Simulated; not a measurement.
# Al2CdS4, PBEsol: a self-consistent calculation at fixed positions

Program: an electronic-structure code (development build), plane waves with its own PAW datasets. The cell is a known structure type with other elements put in, then strained and with its atoms displaced. It was generated, and needn't be a real material.

## Input

Lengths are in Å, energies in eV and positions fractional. Keys for the starting density, mixing and convergence are left out.

```yaml
crystal:
  lattice:
    - [-0.011972, 5.44525, -0.020325]
    - [5.414252, -0.011972, 0.033887]
    - [2.669464, 2.735638, -5.07048]
  atoms:
    - { symbol: Al, position: [0.516898, 0.493459, 0.005917] }
    - { symbol: Cd, position: [0.00536, 0.008797, 0.006463] }
    - { symbol: Al, position: [0.751647, 0.245445, 0.499864] }
    - { symbol: S, position: [0.403194, 0.415591, 0.735935] }
    - { symbol: S, position: [0.601445, 0.13664, 0.260245] }
    - { symbol: S, position: [0.877019, 0.86668, 0.716081] }
    - { symbol: S, position: [0.153702, 0.616471, 0.246202] }
kpoints:
  mp_grid: { grid: [4, 4, 4], shift: [0.5, 0.0, 0.0] }
magnetization:
  spin_polarized: false
scf:
  occupations: { method: gaussian, width: 0.1914 }
  lower_state_search: "off"
hamiltonian:
  pseudopotentials: { kind: paw }
  xc: pbesol
basis:
  ecutwfc: 420
```

## Result

- Free energy: -12779.1967 eV per cell, -1825.5995 eV per atom (its zero depends on the PAW datasets)
- Energy extrapolated to zero smearing: -12779.1967 eV per cell
- Valence electrons: 50
- k-points at the start of the run: 32
- Spin: not polarised

Electrons near each atom are the smooth valence density's integral over a sphere (radii in Å: Al 1.40, Cd 1.40, S 1.32). The spheres may overlap, only waves up to 11 Å⁻¹ are summed, and the values aren't ionic charges.

| Atom | Electrons |
|---|---|
| Al 1 | 2.70 |
| Cd 2 | 18.89 |
| Al 3 | 2.36 |
| S 4 | 5.44 |
| S 5 | 5.53 |
| S 6 | 5.43 |
| S 7 | 5.45 |

Long-wave Fourier components of the smooth valence density, as its integral over the cell times exp(-iG·r), in electrons:

| h k l | d, Å | Re | Im |
|---|---|---|---|
| 0 0 1 | 5.077 | 15.5 | -0.83 |
| 1 0 1 | 4.814 | 13.6 | -2.66 |
| 0 1 0 | 4.802 | 14.0 | -1.73 |
| 1 0 0 | 4.784 | 13.8 | 0.54 |
| 0 1 1 | 4.753 | 13.2 | -0.90 |
| 1 -1 0 | 3.848 | 15.5 | 0.34 |
| 1 1 1 | 3.831 | 15.5 | -2.12 |
| 1 -1 1 | 3.087 | 14.0 | 10.7 |
| 1 1 0 | 3.063 | 15.8 | 9.55 |
| 1 1 2 | 3.053 | 14.5 | -12.9 |
| 1 -1 -1 | 3.046 | 13.8 | -9.89 |
| 0 1 -1 | 2.886 | 13.2 | 0.17 |
| 1 0 2 | 2.884 | 13.8 | -1.52 |
| 1 0 -1 | 2.865 | 13.5 | -0.79 |

This state isn't known to be the ground state.
